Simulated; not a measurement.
# Al, a composed functional: a self-consistent calculation at fixed positions

Program: an electronic-structure code (development build), plane waves with its own PAW datasets. The cell is a known structure type with other elements put in, at an estimated volume. It was generated, and needn't be a real material.

## Input

Lengths are in Å, energies in eV and positions fractional. Keys for the starting density, mixing and convergence are left out.

```yaml
crystal:
  lattice:
    - [0.0, 1.924435, 1.924435]
    - [1.924435, 0.0, 1.924435]
    - [1.924435, 1.924435, 0.0]
  atoms:
    - { symbol: Al, position: [0.0, 0.0, 0.0] }
kpoints:
  mp_grid: { grid: [8, 8, 8], shift: [0.0, 0.0, 0.0] }
magnetization:
  spin_polarized: false
scf:
  occupations: { method: fermi_dirac }
  lower_state_search: "off"
hamiltonian:
  pseudopotentials: { kind: paw }
  xc: { exchange: rpw86, correlation: pbe }
basis:
  ecutwfc: 420
```

## Result

- Free energy: -548.1574 eV per cell, -548.1574 eV per atom (its zero depends on the PAW datasets)
- Energy extrapolated to zero smearing: -548.1508 eV per cell
- Valence electrons: 3
- k-points at the start of the run: 29
- Spin: not polarised

Electrons near each atom are the smooth valence density's integral over a sphere (radii in Å: Al 1.40). The spheres may overlap, only waves up to 11 Å⁻¹ are summed, and the values aren't ionic charges.

| Atom | Electrons |
|---|---|
| Al 1 | 2.43 |

Long-wave Fourier components of the smooth valence density, as its integral over the cell times exp(-iG·r), in electrons:

| h k l | d, Å | Re | Im |
|---|---|---|---|
| 0 0 1 | 2.222 | -0.04 | 0.00 |
| 0 1 0 | 2.222 | -0.04 | 0.00 |
| 1 0 0 | 2.222 | -0.04 | 0.00 |
| 1 1 1 | 2.222 | -0.04 | 0.00 |
| 0 1 1 | 1.924 | -0.17 | 0.00 |
| 1 0 1 | 1.924 | -0.17 | 0.00 |
| 1 1 0 | 1.924 | -0.17 | 0.00 |
| 1 2 1 | 1.361 | -0.07 | 0.00 |
| 2 1 1 | 1.361 | -0.07 | 0.00 |
| 0 1 -1 | 1.361 | -0.07 | 0.00 |
| 1 0 -1 | 1.361 | -0.07 | 0.00 |
| 1 1 2 | 1.361 | -0.07 | 0.00 |
| 1 -1 0 | 1.361 | -0.07 | 0.00 |
| 0 1 2 | 1.161 | -0.03 | 0.00 |

This state isn't known to be the ground state.
